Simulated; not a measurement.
# Sb6Se9, a composed functional: a self-consistent calculation at fixed positions

Program: an electronic-structure code (development build), plane waves with its own PAW datasets. The cell is a slab in vacuum. It was generated, and needn't be a real material.

## Input

Lengths are in Å, energies in eV and positions fractional. Keys for the starting density, mixing and convergence are left out.

```yaml
crystal:
  lattice:
    - [3.95021, 0.0, 0.0]
    - [-1.695092, -9.881502, 0.0]
    - [0.0, 0.0, 26.44292061]
  atoms:
    - { symbol: Sb, position: [0.822138, 0.14934, 0.43105844] }
    - { symbol: Sb, position: [0.328315, 0.08186, 0.57480444] }
    - { symbol: Sb, position: [0.345653, 0.210569, 0.3214471] }
    - { symbol: Sb, position: [0.67944, 0.822202, 0.33374483] }
    - { symbol: Sb, position: [0.121749, 0.743176, 0.47286727] }
    - { symbol: Sb, position: [0.517945, 0.707847, 0.5962033] }
    - { symbol: Se, position: [0.978725, 0.361078, 0.35303883] }
    - { symbol: Se, position: [0.469624, 0.335391, 0.49764433] }
    - { symbol: Se, position: [0.781295, 0.270724, 0.61429279] }
    - { symbol: Se, position: [0.521604, 0.60251, 0.42448738] }
    - { symbol: Se, position: [0.937396, 0.523876, 0.54406993] }
    - { symbol: Se, position: [0.37372, 0.509057, 0.67855291] }
    - { symbol: Se, position: [0.298183, 0.003333, 0.38523585] }
    - { symbol: Se, position: [0.623664, 0.910606, 0.51923915] }
    - { symbol: Se, position: [0.207917, 0.85318, 0.63416786] }
kpoints:
  mp_grid: { grid: [5, 2, 1], shift: [0.0, 0.0, 0.0] }
magnetization:
  spin_polarized: false
scf:
  occupations: { method: fermi_dirac }
  lower_state_search: "off"
hamiltonian:
  pseudopotentials: { kind: paw }
  xc: { exchange: { b88: 0.16, pbe: 0.84 }, correlation: pbesol }
efield:
  axis: 3
  dipole_correction: true
basis:
  ecutwfc: 420
```

## Result

- Free energy: -88276.5514 eV per cell, -5885.1034 eV per atom (its zero depends on the PAW datasets)
- Energy extrapolated to zero smearing: -88276.3879 eV per cell
- Valence electrons: 234
- k-points at the start of the run: 6
- Spin: not polarised

Electrons near each atom are the smooth valence density's integral over a sphere (radii in Å: Sb 1.40, Se 1.40). The spheres may overlap, only waves up to 11 Å⁻¹ are summed, and the values aren't ionic charges.

| Atom | Electrons |
|---|---|
| Sb 1 | 12.93 |
| Sb 2 | 12.97 |
| Sb 3 | 13.11 |
| Sb 4 | 12.85 |
| Sb 5 | 13.00 |
| Sb 6 | 13.10 |
| Se 7 | 14.99 |
| Se 8 | 14.70 |
| Se 9 | 14.76 |
| Se 10 | 14.85 |
| Se 11 | 14.79 |
| Se 12 | 14.58 |
| Se 13 | 15.02 |
| Se 14 | 15.06 |
| Se 15 | 15.15 |

Long-wave Fourier components of the smooth valence density, as its integral over the cell times exp(-iG·r), in electrons:

| h k l | d, Å | Re | Im |
|---|---|---|---|
| 0 0 1 | 26.443 | -180 | -7.52 |
| 0 0 2 | 13.222 | 61.9 | 3.04 |
| 0 1 0 | 9.882 | 0.93 | 0.70 |
| 0 1 1 | 9.256 | -17.6 | -19.6 |
| 0 1 -1 | 9.256 | 12.8 | 11.6 |
| 0 0 3 | 8.814 | 29.0 | 10.7 |
| 0 1 2 | 7.915 | 18.5 | 22.2 |
| 0 1 -2 | 7.915 | -12.6 | -2.82 |
| 0 0 4 | 6.611 | -43.9 | -19.3 |
| 0 1 3 | 6.578 | 1.59 | -5.66 |
| 0 1 -3 | 6.578 | 5.00 | -15.8 |
| 0 1 4 | 5.495 | -26.7 | -10.3 |
| 0 1 -4 | 5.495 | -1.84 | 21.7 |
| 0 0 5 | 5.289 | 8.02 | 13.1 |

This state isn't known to be the ground state.
